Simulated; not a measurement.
# Al2F2O8, a composed functional: a self-consistent calculation at fixed positions

Program: an electronic-structure code (development build), plane waves with its own PAW datasets. The cell is a known structure type with other elements put in, at an estimated volume, with no exact symmetry. It was generated, and needn't be a real material.

## Input

Lengths are in Å, energies in eV and positions fractional. Keys for the starting density, mixing and convergence are left out.

```yaml
crystal:
  lattice:
    - [4.77633287, -0.01233845, 0.03551095]
    - [-2.36935817, 4.32531647, 0.05091179]
    - [0.0580257, 0.12879803, 8.19110835]
  atoms:
    - { symbol: Al, position: [0.353395, 0.633276, 0.062705] }
    - { symbol: Al, position: [0.630595, 0.353371, 0.566256] }
    - { symbol: F, position: [0.322316, 0.704686, 0.439449] }
    - { symbol: F, position: [0.679004, 0.286104, 0.934823] }
    - { symbol: O, position: [0.339658, 0.670576, 0.259927] }
    - { symbol: O, position: [0.668625, 0.328632, 0.764046] }
    - { symbol: O, position: [0.53401, 0.970264, 0.974712] }
    - { symbol: O, position: [0.455012, 0.016734, 0.477413] }
    - { symbol: O, position: [0.999048, 0.448476, 0.988946] }
    - { symbol: O, position: [0.986171, 0.549536, 0.484636] }
    - { symbol: O, position: [0.532577, 0.435376, 0.027391] }
    - { symbol: O, position: [0.465961, 0.553816, 0.525462] }
kpoints:
  mp_grid: { grid: [4, 4, 3], shift: [0.0, 0.0, 0.5] }
magnetization:
  spin_polarized: false
scf:
  occupations: { method: fermi_dirac, width: 0.0975 }
  lower_state_search: "off"
hamiltonian:
  pseudopotentials: { kind: paw }
  xc: { exchange: r2scan, correlation: pbe }
basis:
  ecutwfc: 500
```

## Result

- Free energy: -7200.7035 eV per cell, -600.0586 eV per atom (its zero depends on the PAW datasets)
- Energy extrapolated to zero smearing: -7200.6994 eV per cell
- Valence electrons: 68
- k-points at the start of the run: 26
- Spin: not polarised

Electrons near each atom are the smooth valence density's integral over a sphere (radii in Å: Al 1.40, F 0.96, O 0.95). The spheres may overlap, only waves up to 11 Å⁻¹ are summed, and the values aren't ionic charges.

| Atom | Electrons |
|---|---|
| Al 1 | 6.17 |
| Al 2 | 6.13 |
| F 3 | 7.09 |
| F 4 | 7.16 |
| O 5 | 5.79 |
| O 6 | 5.88 |
| O 7 | 5.91 |
| O 8 | 5.88 |
| O 9 | 5.87 |
| O 10 | 5.83 |
| O 11 | 5.84 |
| O 12 | 5.90 |

Long-wave Fourier components of the smooth valence density, as its integral over the cell times exp(-iG·r), in electrons:

| h k l | d, Å | Re | Im |
|---|---|---|---|
| 0 0 1 | 8.187 | 0.12 | 0.02 |
| 0 1 0 | 4.318 | -18.7 | -0.08 |
| 1 0 0 | 4.182 | -21.3 | 0.18 |
| 1 -1 0 | 4.177 | -24.7 | -0.15 |
| 0 0 2 | 4.094 | 28.6 | 9.24 |
| 0 1 1 | 3.870 | 13.1 | -13.9 |
| 0 1 -1 | 3.770 | -12.4 | -14.5 |
| 1 0 1 | 3.767 | -12.7 | 12.3 |
| 1 -1 -1 | 3.725 | -10.5 | -3.16 |
| 1 -1 1 | 3.717 | 9.48 | -3.98 |
| 1 0 -1 | 3.683 | 12.6 | 12.2 |
| 0 1 2 | 3.019 | -5.55 | 2.15 |
| 1 0 2 | 2.967 | -6.69 | -1.64 |
| 1 -1 -2 | 2.928 | -9.43 | 11.4 |

This state isn't known to be the ground state.
